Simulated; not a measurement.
# Au2Cr2S4, r2SCAN: a self-consistent calculation at fixed positions

Program: an electronic-structure code (development build), plane waves with its own PAW datasets. The cell matches entry 1510099 of the Crystallography Open Database, at 1.004 times its volume per atom.

## Input

Lengths are in Å, energies in eV and positions fractional. Keys for the starting density, mixing and convergence are left out.

```yaml
crystal:
  lattice:
    - [1.74346006, 1.00658371, 7.16382196]
    - [-1.74346006, 1.00658371, 7.16382196]
    - [0.0, -4.02635486, 14.32764393]
  atoms:
    - { symbol: Au, position: [0.8327, 0.8328, 0.41635] }
    - { symbol: Au, position: [0.8327, 0.8328, 0.91635] }
    - { symbol: Cr, position: [0.3333, 0.3333, 0.16665] }
    - { symbol: Cr, position: [0.3333, 0.3333, 0.66665] }
    - { symbol: S, position: [0.9403, 0.9404, 0.47015] }
    - { symbol: S, position: [0.9403, 0.9404, 0.97015] }
    - { symbol: S, position: [0.7253, 0.7254, 0.36265] }
    - { symbol: S, position: [0.7253, 0.7254, 0.86265] }
kpoints:
  mp_grid: { grid: [6, 6, 3], shift: [0.5, 0.5, 0.0] }
magnetization:
  spin_polarized: true
scf:
  occupations: { method: methfessel_paxton, width: 0.2424 }
hamiltonian:
  pseudopotentials: { kind: paw }
  xc: r2scan
basis:
  ecutwfc: 500
```

## Result

- Free energy: -36721.7189 eV per cell, -4590.2149 eV per atom (its zero depends on the PAW datasets)
- Energy extrapolated to zero smearing: -36721.7189 eV per cell
- Valence electrons: 90
- k-points at the start of the run: 54
- Spin: collinear
- Total spin moment of the cell: about 6.0 μB

Electrons near each atom are the smooth valence density's integral over a sphere (radii in Å: Au 1.40, Cr 1.40, S 1.32). The spheres may overlap, only waves up to 11 Å⁻¹ are summed, and the values aren't ionic charges. The spin moments are the program's own, from other spheres that don't overlap.

| Atom | Electrons | Spin moment, μB |
|---|---|---|
| Au 1 | 17.89 | 0.00 |
| Au 2 | 17.89 | 0.00 |
| Cr 3 | 13.50 | 2.71 |
| Cr 4 | 13.50 | 2.71 |
| S 5 | 5.58 | -0.04 |
| S 6 | 5.58 | -0.04 |
| S 7 | 5.60 | -0.04 |
| S 8 | 5.60 | -0.04 |

Long-wave Fourier components of the smooth valence density, as its integral over the cell times exp(-iG·r), in electrons:

| h k l | d, Å | Re | Im |
|---|---|---|---|
| 1 1 2 | 7.164 | 0.13 | -0.28 |
| 2 2 4 | 3.582 | 39.3 | 0.48 |
| 0 0 2 | 2.990 | 6.27 | 11.1 |
| 0 1 0 | 2.990 | 6.29 | 11.1 |
| 1 0 0 | 2.990 | 6.27 | 11.1 |
| 0 1 2 | 2.907 | -21.7 | 37.3 |
| 1 0 2 | 2.907 | -21.8 | 37.3 |
| 1 1 0 | 2.907 | -21.7 | 37.3 |
| 1 1 4 | 2.632 | -14.9 | -26.3 |
| 1 2 2 | 2.632 | -14.9 | -26.3 |
| 2 1 2 | 2.632 | -14.9 | -26.3 |
| 1 2 4 | 2.471 | -1.63 | 3.30 |
| 2 1 4 | 2.471 | -1.62 | 3.31 |
| 2 2 2 | 2.471 | -1.63 | 3.30 |

This state isn't known to be the ground state.
